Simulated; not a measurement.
# K2Si2S8Ce2, a composed functional: a self-consistent calculation at fixed positions

Program: an electronic-structure code (development build), plane waves with its own PAW datasets. The cell is a crystal's, with a point defect. It was generated, and needn't be a real material.

## Input

Lengths are in Å, energies in eV and positions fractional. Keys for the starting density, mixing and convergence are left out.

```yaml
crystal:
  lattice:
    - [6.320872, -0.006815, -0.116984]
    - [-0.006889, 6.457471, 0.006834]
    - [-2.682499, 0.011312, 8.167396]
  atoms:
    - { symbol: K, position: [0.722196, 0.253221, 0.934693] }
    - { symbol: K, position: [0.278878, 0.75682, 0.068118] }
    - { symbol: Si, position: [0.996134, 0.006813, 0.27226] }
    - { symbol: S, position: [0.009063, 0.493428, 0.726333] }
    - { symbol: S, position: [0.998645, 0.998243, 0.721539] }
    - { symbol: S, position: [0.004521, 0.500055, 0.273502] }
    - { symbol: Ce, position: [0.768407, 0.252805, 0.450201] }
    - { symbol: Ce, position: [0.234068, 0.748837, 0.55643] }
    - { symbol: Si, position: [0.211093, 0.250655, 0.310079] }
    - { symbol: S, position: [0.80261, 0.753966, 0.690781] }
    - { symbol: S, position: [0.414141, 0.246746, 0.16425] }
    - { symbol: S, position: [0.596018, 0.74344, 0.83592] }
    - { symbol: S, position: [0.38603, 0.243868, 0.564207] }
    - { symbol: S, position: [0.602663, 0.748621, 0.440478] }
kpoints:
  mp_grid: { grid: [3, 3, 3], shift: [0.5, 0.0, 0.0] }
magnetization:
  spin_polarized: false
scf:
  occupations: { method: fermi_dirac }
  lower_state_search: standard
hamiltonian:
  pseudopotentials: { kind: paw }
  xc: { exchange: r2scan, correlation: pbe }
total_charge: 1
basis:
  ecutwfc: 500
```

## Result

- Free energy: -24807.1071 eV per cell, -1771.9362 eV per atom (its zero depends on the PAW datasets)
- Energy extrapolated to zero smearing: -24806.9460 eV per cell
- Valence electrons: 97
- k-points at the start of the run: 14
- Spin: not polarised

Electrons near each atom are the smooth valence density's integral over a sphere (radii in Å: K 1.40, Si 1.40, S 1.32, Ce 1.40). The spheres may overlap, only waves up to 11 Å⁻¹ are summed, and the values aren't ionic charges.

| Atom | Electrons |
|---|---|
| K 1 | 7.83 |
| K 2 | 7.82 |
| Si 3 | 3.52 |
| S 4 | 5.48 |
| S 5 | 5.61 |
| S 6 | 5.54 |
| Ce 7 | 9.23 |
| Ce 8 | 9.25 |
| Si 9 | 4.55 |
| S 10 | 6.00 |
| S 11 | 5.51 |
| S 12 | 5.44 |
| S 13 | 5.47 |
| S 14 | 5.40 |

Long-wave Fourier components of the smooth valence density, as its integral over the cell times exp(-iG·r), in electrons:

| h k l | d, Å | Re | Im |
|---|---|---|---|
| 0 0 1 | 8.116 | -15.1 | 3.92 |
| 0 1 0 | 6.457 | -1.81 | 1.40 |
| 1 0 0 | 5.969 | 3.29 | 1.30 |
| 1 0 -1 | 5.808 | 3.78 | -2.81 |
| 0 1 1 | 5.058 | -10.1 | 0.94 |
| 0 1 -1 | 5.048 | 10.5 | -2.14 |
| 1 -1 0 | 4.386 | -13.9 | -0.65 |
| 1 1 0 | 4.380 | 10.1 | 0.21 |
| 1 -1 -1 | 4.324 | -1.77 | -3.98 |
| 1 1 -1 | 4.312 | 2.63 | -0.62 |
| 1 0 1 | 4.194 | -11.4 | 2.19 |
| 0 0 2 | 4.058 | 3.77 | -2.69 |
| 1 0 -2 | 4.030 | 5.41 | 0.23 |
| 1 1 1 | 3.517 | 3.50 | 0.23 |

This state isn't known to be the ground state.
